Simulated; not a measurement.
# In3La, PBE: a self-consistent calculation at fixed positions

Program: an electronic-structure code (development build), plane waves with its own PAW datasets. The cell is a known structure type with other elements put in, then strained and with its atoms displaced. It was generated, and needn't be a real material.

## Input

Lengths are in Å, energies in eV and positions fractional. Keys for the starting density, mixing and convergence are left out.

```yaml
crystal:
  lattice:
    - [4.593762, 0.093616, 0.040485]
    - [0.093616, 4.737804, -0.113436]
    - [0.040485, -0.113436, 4.698104]
  atoms:
    - { symbol: In, position: [0.013341, 0.501686, 0.472449] }
    - { symbol: In, position: [0.540946, 0.997204, 0.507212] }
    - { symbol: In, position: [0.510663, 0.462618, 0.970383] }
    - { symbol: La, position: [0.020393, 0.004716, 0.017806] }
kpoints:
  mp_grid: { grid: [4, 4, 4], shift: [0.5, 0.0, 0.5] }
magnetization:
  spin_polarized: false
scf:
  occupations: { method: fermi_dirac }
  lower_state_search: "off"
hamiltonian:
  pseudopotentials: { kind: paw }
  xc: pbe
basis:
  ecutwfc: 420
```

## Result

- Free energy: -23045.2512 eV per cell, -5761.3128 eV per atom (its zero depends on the PAW datasets)
- Energy extrapolated to zero smearing: -23045.2230 eV per cell
- Valence electrons: 50
- k-points at the start of the run: 32
- Spin: not polarised

Electrons near each atom are the smooth valence density's integral over a sphere (radii in Å: In 1.40, La 1.40). The spheres may overlap, only waves up to 11 Å⁻¹ are summed, and the values aren't ionic charges.

| Atom | Electrons |
|---|---|
| In 1 | 11.48 |
| In 2 | 11.51 |
| In 3 | 11.50 |
| La 4 | 8.33 |

Long-wave Fourier components of the smooth valence density, as its integral over the cell times exp(-iG·r), in electrons:

| h k l | d, Å | Re | Im |
|---|---|---|---|
| 0 1 0 | 4.731 | -2.81 | -2.30 |
| 0 0 1 | 4.693 | -3.17 | -0.21 |
| 1 0 0 | 4.590 | -2.89 | 1.51 |
| 0 1 -1 | 3.416 | -3.67 | -2.08 |
| 1 1 0 | 3.364 | -3.47 | 3.39 |
| 1 0 1 | 3.313 | -4.00 | -5.25 |
| 0 1 1 | 3.254 | -3.07 | -2.42 |
| 1 0 -1 | 3.251 | -3.27 | 2.32 |
| 1 -1 0 | 3.229 | -3.69 | -0.04 |
| 1 1 -1 | 2.761 | 23.9 | -3.48 |
| 1 -1 1 | 2.720 | 23.3 | -2.95 |
| 1 1 1 | 2.708 | 22.9 | 0.14 |
| 1 -1 -1 | 2.604 | 21.5 | -6.14 |
| 0 2 0 | 2.365 | 19.4 | 2.60 |

This state isn't known to be the ground state.
